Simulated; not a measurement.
# S7Yb4Cd2, PBE: a self-consistent calculation at fixed positions

Program: an electronic-structure code (development build), plane waves with its own PAW datasets. The cell is a crystal's, with a point defect. It was generated, and needn't be a real material.

## Input

Lengths are in Å, energies in eV and positions fractional. Keys for the starting density, mixing and convergence are left out.

```yaml
crystal:
  lattice:
    - [0.025516, 5.614675, 5.615753]
    - [5.506357, 0.05313, 5.588138]
    - [5.480714, 5.561418, 0.078773]
  atoms:
    - { symbol: S, position: [0.309148, 0.322575, 0.457475] }
    - { symbol: S, position: [0.369621, 0.897396, 0.850074] }
    - { symbol: S, position: [0.422839, 0.342578, 0.91727] }
    - { symbol: S, position: [0.857776, 0.401963, 0.828684] }
    - { symbol: S, position: [0.847243, 0.403036, 0.368948] }
    - { symbol: S, position: [0.837689, 0.880036, 0.937032] }
    - { symbol: S, position: [0.85062, 0.887998, 0.389482] }
    - { symbol: Yb, position: [0.639997, 0.602576, 0.606305] }
    - { symbol: Yb, position: [0.12518, 0.612477, 0.645316] }
    - { symbol: Yb, position: [0.619831, 0.59826, 0.125114] }
    - { symbol: Yb, position: [0.643124, 0.113503, 0.632997] }
    - { symbol: Cd, position: [0.954759, 0.951905, 0.046766] }
    - { symbol: Cd, position: [0.271921, 0.23826, 0.221556] }
kpoints:
  mp_grid: { grid: [3, 3, 3], shift: [0.5, 0.0, 0.5] }
magnetization:
  spin_polarized: false
scf:
  occupations: { method: fermi_dirac }
  lower_state_search: "off"
hamiltonian:
  pseudopotentials: { kind: paw }
  xc: pbe
basis:
  ecutwfc: 420
```

## Result

- Free energy: -78014.0369 eV per cell, -6001.0798 eV per atom (its zero depends on the PAW datasets)
- Energy extrapolated to zero smearing: -78013.6972 eV per cell
- Valence electrons: 178
- k-points at the start of the run: 14
- Spin: not polarised

Electrons near each atom are the smooth valence density's integral over a sphere (radii in Å: S 1.32, Yb 1.40, Cd 1.40). The spheres may overlap, only waves up to 11 Å⁻¹ are summed, and the values aren't ionic charges.

| Atom | Electrons |
|---|---|
| S 1 | 5.31 |
| S 2 | 5.26 |
| S 3 | 5.85 |
| S 4 | 5.41 |
| S 5 | 5.48 |
| S 6 | 5.95 |
| S 7 | 5.56 |
| Yb 8 | 22.21 |
| Yb 9 | 21.95 |
| Yb 10 | 21.96 |
| Yb 11 | 22.02 |
| Cd 12 | 19.39 |
| Cd 13 | 19.16 |

Long-wave Fourier components of the smooth valence density, as its integral over the cell times exp(-iG·r), in electrons:

| h k l | d, Å | Re | Im |
|---|---|---|---|
| 1 1 1 | 6.451 | -9.20 | -5.90 |
| 1 0 0 | 6.411 | -10.8 | 26.1 |
| 0 1 0 | 6.370 | -18.1 | 7.74 |
| 0 0 1 | 6.330 | -6.46 | 13.1 |
| 1 1 0 | 5.562 | -3.55 | 14.7 |
| 1 0 1 | 5.561 | -1.92 | -5.41 |
| 0 1 1 | 5.481 | 3.89 | 0.82 |
| 2 1 1 | 3.970 | 23.5 | 3.95 |
| 1 2 1 | 3.922 | 32.0 | 10.4 |
| 1 -1 0 | 3.904 | 33.9 | -8.23 |
| 1 1 2 | 3.903 | 27.8 | -1.48 |
| 0 1 -1 | 3.895 | 31.1 | 8.20 |
| 1 0 -1 | 3.886 | 21.2 | -0.83 |
| 2 2 1 | 3.375 | 25.9 | -32.3 |

This state isn't known to be the ground state.
